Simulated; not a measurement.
# Zn2P8Tm2, PBE: a self-consistent calculation at fixed positions

Program: an electronic-structure code (development build), plane waves with its own PAW datasets. The cell is a known structure type with other elements put in, then strained and with its atoms displaced. It was generated, and needn't be a real material.

## Input

Lengths are in Å, energies in eV and positions fractional. Keys for the starting density, mixing and convergence are left out.

```yaml
crystal:
  lattice:
    - [-0.026624, 5.716211, 0.068663]
    - [5.567832, -0.026624, 0.075299]
    - [2.692716, 2.773771, -5.810955]
  atoms:
    - { symbol: Zn, position: [0.982203, 0.015846, 0.016175] }
    - { symbol: Zn, position: [0.769809, 0.250818, 0.487079] }
    - { symbol: P, position: [0.24973, 0.338629, 0.823009] }
    - { symbol: P, position: [0.120786, 0.167657, 0.314392] }
    - { symbol: P, position: [0.936314, 0.824957, 0.812989] }
    - { symbol: P, position: [0.577026, 0.493658, 0.313912] }
    - { symbol: P, position: [0.513784, 0.911396, 0.680022] }
    - { symbol: P, position: [0.638934, 0.067438, 0.192608] }
    - { symbol: P, position: [0.818068, 0.418791, 0.675672] }
    - { symbol: P, position: [0.172447, 0.760936, 0.171175] }
    - { symbol: Tm, position: [0.497052, 0.497205, 0.995794] }
    - { symbol: Tm, position: [0.254609, 0.75854, 0.499591] }
kpoints:
  mp_grid: { grid: [4, 4, 3], shift: [0.0, 0.0, 0.5] }
magnetization:
  spin_polarized: false
scf:
  occupations: { method: fermi_dirac }
  lower_state_search: "off"
hamiltonian:
  pseudopotentials: { kind: paw }
  xc: pbe
basis:
  ecutwfc: 420
```

## Result

- Free energy: -38496.6871 eV per cell, -3208.0573 eV per atom (its zero depends on the PAW datasets)
- Energy extrapolated to zero smearing: -38496.4697 eV per cell
- Valence electrons: 110
- k-points at the start of the run: 26
- Spin: not polarised

Electrons near each atom are the smooth valence density's integral over a sphere (radii in Å: Zn 1.40, P 1.39, Tm 1.40). The spheres may overlap, only waves up to 11 Å⁻¹ are summed, and the values aren't ionic charges.

| Atom | Electrons |
|---|---|
| Zn 1 | 12.88 |
| Zn 2 | 12.87 |
| P 3 | 4.82 |
| P 4 | 4.81 |
| P 5 | 4.63 |
| P 6 | 4.71 |
| P 7 | 4.78 |
| P 8 | 4.91 |
| P 9 | 4.81 |
| P 10 | 4.75 |
| Tm 11 | 21.67 |
| Tm 12 | 21.67 |

Long-wave Fourier components of the smooth valence density, as its integral over the cell times exp(-iG·r), in electrons:

| h k l | d, Å | Re | Im |
|---|---|---|---|
| 0 0 1 | 5.880 | -0.04 | -1.60 |
| 1 0 0 | 5.190 | -8.77 | -8.57 |
| 1 0 1 | 5.092 | -9.19 | 8.11 |
| 0 1 0 | 5.084 | -7.11 | 7.14 |
| 0 1 1 | 4.979 | -11.1 | -11.8 |
| 1 -1 0 | 4.007 | 0.08 | 1.59 |
| 1 1 1 | 3.968 | -0.14 | 1.54 |
| 1 1 0 | 3.345 | 50.6 | -1.75 |
| 1 -1 1 | 3.315 | 50.6 | 1.39 |
| 1 -1 -1 | 3.308 | 50.6 | 1.04 |
| 1 0 -1 | 3.270 | -6.62 | 6.92 |
| 0 1 -1 | 3.246 | -5.97 | -5.19 |
| 1 1 2 | 3.235 | 50.1 | -1.68 |
| 1 0 2 | 3.197 | -5.65 | -7.98 |

This state isn't known to be the ground state.
